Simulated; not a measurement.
# Lu3SiP2Mn3, PBE: a self-consistent calculation at fixed positions

Program: an electronic-structure code (development build), plane waves with its own PAW datasets. The cell is a known structure type with other elements put in, at an estimated volume. It was generated, and needn't be a real material.

## Input

Lengths are in Å, energies in eV and positions fractional. Keys for the starting density, mixing and convergence are left out.

```yaml
crystal:
  lattice:
    - [3.375869, 5.847174, 0.0]
    - [-3.375869, 5.847174, 0.0]
    - [0.0, 0.0, 4.120357]
  atoms:
    - { symbol: Lu, position: [0.566, 0.434, 0.5] }
    - { symbol: Lu, position: [0.434, 0.0, 0.5] }
    - { symbol: Lu, position: [0.0, 0.566, 0.5] }
    - { symbol: Si, position: [0.0, 0.0, 0.5] }
    - { symbol: P, position: [0.3333, 0.3334, 0.0] }
    - { symbol: P, position: [0.6667, 0.6666, 0.0] }
    - { symbol: Mn, position: [0.249, 0.751, 0.0] }
    - { symbol: Mn, position: [0.751, 0.0, 0.0] }
    - { symbol: Mn, position: [0.0, 0.249, 0.0] }
kpoints:
  mp_grid: { grid: [3, 3, 5], shift: [0.0, 0.0, 0.0] }
magnetization:
  spin_polarized: false
scf:
  occupations: { method: fermi_dirac }
  lower_state_search: "off"
hamiltonian:
  pseudopotentials: { kind: paw }
  xc: pbe
basis:
  ecutwfc: 420
```

## Result

- Free energy: -58045.8222 eV per cell, -6449.5358 eV per atom (its zero depends on the PAW datasets)
- Energy extrapolated to zero smearing: -58045.5678 eV per cell
- Valence electrons: 134
- k-points at the start of the run: 12
- Spin: not polarised

Electrons near each atom are the smooth valence density's integral over a sphere (radii in Å: Lu 1.40, Si 1.40, P 1.39, Mn 1.40). The spheres may overlap, only waves up to 11 Å⁻¹ are summed, and the values aren't ionic charges.

| Atom | Electrons |
|---|---|
| Lu 1 | 22.93 |
| Lu 2 | 22.93 |
| Lu 3 | 22.93 |
| Si 4 | 3.32 |
| P 5 | 4.66 |
| P 6 | 4.66 |
| Mn 7 | 14.38 |
| Mn 8 | 14.38 |
| Mn 9 | 14.38 |

Long-wave Fourier components of the smooth valence density, as its integral over the cell times exp(-iG·r), in electrons:

| h k l | d, Å | Re | Im |
|---|---|---|---|
| 0 1 0 | 5.847 | -5.69 | 0.00 |
| 1 0 0 | 5.847 | -5.69 | 0.00 |
| 1 1 0 | 5.847 | -5.69 | 0.00 |
| 0 0 1 | 4.120 | -19.5 | 0.00 |
| 1 2 0 | 3.376 | -26.3 | -6.13 |
| 1 -1 0 | 3.376 | -26.3 | -6.13 |
| 2 1 0 | 3.376 | -26.3 | 6.13 |
| 0 1 1 | 3.368 | 22.8 | 0.00 |
| 0 1 -1 | 3.368 | 22.8 | 0.00 |
| 1 0 1 | 3.368 | 22.8 | 0.00 |
| 1 0 -1 | 3.368 | 22.8 | 0.00 |
| 1 1 1 | 3.368 | 22.8 | 0.00 |
| 1 1 -1 | 3.368 | 22.8 | 0.00 |
| 0 2 0 | 2.924 | 28.8 | 0.00 |

This state isn't known to be the ground state.
